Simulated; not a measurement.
# SnBaO3, PBE: a self-consistent calculation at fixed positions

Program: an electronic-structure code (development build), plane waves with its own PAW datasets. The cell is strained, with displaced atoms. It was generated, and needn't be a real material.

## Input

Lengths are in Å, energies in eV and positions fractional. Keys for the starting density, mixing and convergence are left out.

```yaml
crystal:
  lattice:
    - [4.057256, -0.007131, -0.002451]
    - [-0.007131, 4.107825, -0.013818]
    - [-0.002451, -0.013818, 4.058648]
  atoms:
    - { symbol: Sn, position: [0.958736, 0.994399, 0.004328] }
    - { symbol: Ba, position: [0.46078, 0.509131, 0.554057] }
    - { symbol: O, position: [0.497163, 0.015961, 0.034469] }
    - { symbol: O, position: [0.000658, 0.476441, 0.014185] }
    - { symbol: O, position: [0.040109, 0.9882, 0.475405] }
kpoints:
  mp_grid: { grid: [5, 5, 5], shift: [0.0, 0.5, 0.0] }
magnetization:
  spin_polarized: false
scf:
  occupations: { method: fermi_dirac, width: 0.0637 }
  lower_state_search: "off"
hamiltonian:
  pseudopotentials: { kind: paw }
  xc: pbe
basis:
  ecutwfc: 420
```

## Result

- Free energy: -13678.5312 eV per cell, -2735.7062 eV per atom (its zero depends on the PAW datasets)
- Energy extrapolated to zero smearing: -13678.5312 eV per cell
- Valence electrons: 42
- k-points at the start of the run: 63
- Spin: not polarised

Electrons near each atom are the smooth valence density's integral over a sphere (radii in Å: Sn 1.40, Ba 1.40, O 0.95). The spheres may overlap, only waves up to 11 Å⁻¹ are summed, and the values aren't ionic charges.

| Atom | Electrons |
|---|---|
| Sn 1 | 13.02 |
| Ba 2 | 7.45 |
| O 3 | 5.78 |
| O 4 | 5.75 |
| O 5 | 5.76 |

Long-wave Fourier components of the smooth valence density, as the integral over the cell of the density times exp(-iG·r), in electrons:

| h k l | d, Å | Re | Im |
|---|---|---|---|
| 0 1 0 | 4.108 | 9.78 | -0.26 |
| 0 0 1 | 4.059 | 9.97 | -0.88 |
| 1 0 0 | 4.057 | 9.42 | -0.19 |
| 0 1 -1 | 2.897 | 6.54 | 1.20 |
| 1 -1 0 | 2.892 | 6.06 | 1.43 |
| 1 1 0 | 2.881 | 6.12 | 1.82 |
| 0 1 1 | 2.877 | 6.17 | -3.81 |
| 1 0 -1 | 2.871 | 6.11 | 5.06 |
| 1 0 1 | 2.868 | 6.34 | 2.41 |
| 1 -1 1 | 2.359 | -6.60 | 3.26 |
| 1 1 -1 | 2.356 | -6.37 | 0.96 |
| 1 -1 -1 | 2.351 | -5.81 | 1.21 |
| 1 1 1 | 2.343 | -6.60 | 2.99 |
| 0 2 0 | 2.054 | 15.8 | 1.06 |

This state isn't known to be the ground state.
